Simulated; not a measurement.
# H2SGe2, PBE: a self-consistent calculation at fixed positions

Program: an electronic-structure code (development build), plane waves with its own PAW datasets. The cell is a slab in vacuum. It was generated, and needn't be a real material.

## Input

Lengths are in Å, energies in eV and positions fractional. Keys for the starting density, mixing and convergence are left out.

```yaml
crystal:
  lattice:
    - [4.641779, 0.0, 0.0]
    - [0.037668, 4.254764, 0.0]
    - [0.0, 0.0, 11.085637]
  atoms:
    - { symbol: H, position: [0.099705, 0.100479, 0.156308] }
    - { symbol: H, position: [0.850446, 0.578769, 0.046453] }
    - { symbol: S, position: [0.986622, 0.622434, 0.271174] }
    - { symbol: Ge, position: [0.465367, 0.063681, 0.168879] }
    - { symbol: Ge, position: [0.548041, 0.566653, 0.041082] }
kpoints:
  mp_grid: { grid: [4, 4, 1], shift: [0.5, 0.5, 0.0] }
magnetization:
  spin_polarized: false
scf:
  occupations: { method: fermi_dirac }
  lower_state_search: "off"
hamiltonian:
  pseudopotentials: { kind: paw }
  xc: pbe
basis:
  ecutwfc: 420
```

## Result

- Free energy: -9519.1427 eV per cell, -1903.8285 eV per atom (its zero depends on the PAW datasets)
- Energy extrapolated to zero smearing: -9519.0740 eV per cell
- Valence electrons: 36
- k-points at the start of the run: 8
- Spin: not polarised

Electrons near each atom are the smooth valence density's integral over a sphere (radii in Å: H 0.66, S 1.32, Ge 1.40). The spheres may overlap, only waves up to 11 Å⁻¹ are summed, and the values aren't ionic charges.

| Atom | Electrons |
|---|---|
| H 1 | 0.58 |
| H 2 | 0.78 |
| S 3 | 4.85 |
| Ge 4 | 12.72 |
| Ge 5 | 13.03 |

Long-wave Fourier components of the smooth valence density, as its integral over the cell times exp(-iG·r), in electrons:

| h k l | d, Å | Re | Im |
|---|---|---|---|
| 0 0 1 | 11.086 | 20.3 | -22.0 |
| 0 0 2 | 5.543 | 0.20 | -16.6 |
| 1 0 0 | 4.642 | -16.9 | 1.49 |
| 1 0 1 | 4.281 | -16.6 | 10.1 |
| 1 0 -1 | 4.281 | -14.4 | -5.46 |
| 0 1 0 | 4.255 | -2.88 | 2.89 |
| 0 1 1 | 3.972 | -5.03 | -1.88 |
| 0 1 -1 | 3.972 | -4.50 | 5.87 |
| 0 0 3 | 3.695 | -1.89 | -4.79 |
| 1 0 2 | 3.559 | -6.93 | 18.0 |
| 1 0 -2 | 3.559 | -5.82 | -9.51 |
| 0 1 2 | 3.375 | -13.7 | 0.02 |
| 0 1 -2 | 3.375 | -9.62 | 8.17 |
| 1 1 0 | 3.150 | -4.87 | -3.91 |

This state isn't known to be the ground state.
